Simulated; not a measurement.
# Si2Ge2, r2SCAN: a self-consistent calculation at fixed positions

Program: an electronic-structure code (development build), plane waves with its own PAW datasets. The cell is a known structure type with other elements put in, at an estimated volume. It was generated, and needn't be a real material. It carries a charge of -1 e.

## Input

Lengths are in Å, energies in eV and positions fractional. Keys for the starting density, mixing and convergence are left out.

```yaml
crystal:
  lattice:
    - [2.800476, 0.0, 0.0]
    - [0.0, 3.631585, 0.0]
    - [0.0, 0.0, 6.197182]
  atoms:
    - { symbol: Si, position: [0.0, 0.5, 0.449], spin: 0.25 }
    - { symbol: Si, position: [0.5, 0.0, 0.551], spin: 0.25 }
    - { symbol: Ge, position: [0.0, 0.0, 0.223], spin: 0.25 }
    - { symbol: Ge, position: [0.5, 0.5, 0.777], spin: 0.25 }
kpoints:
  mp_grid: { grid: [6, 5, 3], shift: [0.0, 0.5, 0.5] }
magnetization:
  spin_polarized: true
scf:
  occupations: { method: fermi_dirac, width: 0.0627 }
hamiltonian:
  pseudopotentials: { kind: paw }
  xc: r2scan
basis:
  ecutwfc: 500
total_charge: -1.0
```

## Result

- Free energy: -9867.6528 eV per cell, -2466.9132 eV per atom (its zero depends on the PAW datasets)
- Energy extrapolated to zero smearing: -9867.6363 eV per cell
- Valence electrons: 37
- k-points at the start of the run: 24
- Spin: collinear, with every site's spin moment under 0.01 μB

Electrons near each atom are the smooth valence density's integral over a sphere (radii in Å: Si 1.40, Ge 1.40). The spheres may overlap, only waves up to 11 Å⁻¹ are summed, and the values aren't ionic charges.

| Atom | Electrons |
|---|---|
| Si 1 | 4.50 |
| Si 2 | 4.50 |
| Ge 3 | 13.51 |
| Ge 4 | 13.51 |

Long-wave Fourier components of the smooth valence density, as the integral over the cell of the density times exp(-iG·r), in electrons:

| h k l | d, Å | Re | Im |
|---|---|---|---|
| 0 0 1 | 6.197 | -1.42 | 0.00 |
| 0 1 1 | 3.133 | 0.00 | -18.8 |
| 0 1 -1 | 3.133 | 0.00 | 18.8 |
| 0 0 2 | 3.099 | -16.6 | 0.00 |
| 1 0 1 | 2.552 | 0.00 | -17.7 |
| 1 0 -1 | 2.552 | 0.00 | 17.7 |
| 0 1 2 | 2.357 | 0.00 | -5.95 |
| 0 1 -2 | 2.357 | 0.00 | 5.95 |
| 1 1 0 | 2.218 | 15.4 | 0.00 |
| 1 -1 0 | 2.218 | 15.4 | 0.00 |
| 1 1 1 | 2.088 | 2.73 | 0.00 |
| 1 1 -1 | 2.088 | 2.73 | 0.00 |
| 1 -1 1 | 2.088 | 2.73 | 0.00 |
| 1 -1 -1 | 2.088 | 2.73 | 0.00 |

This state isn't known to be the ground state.
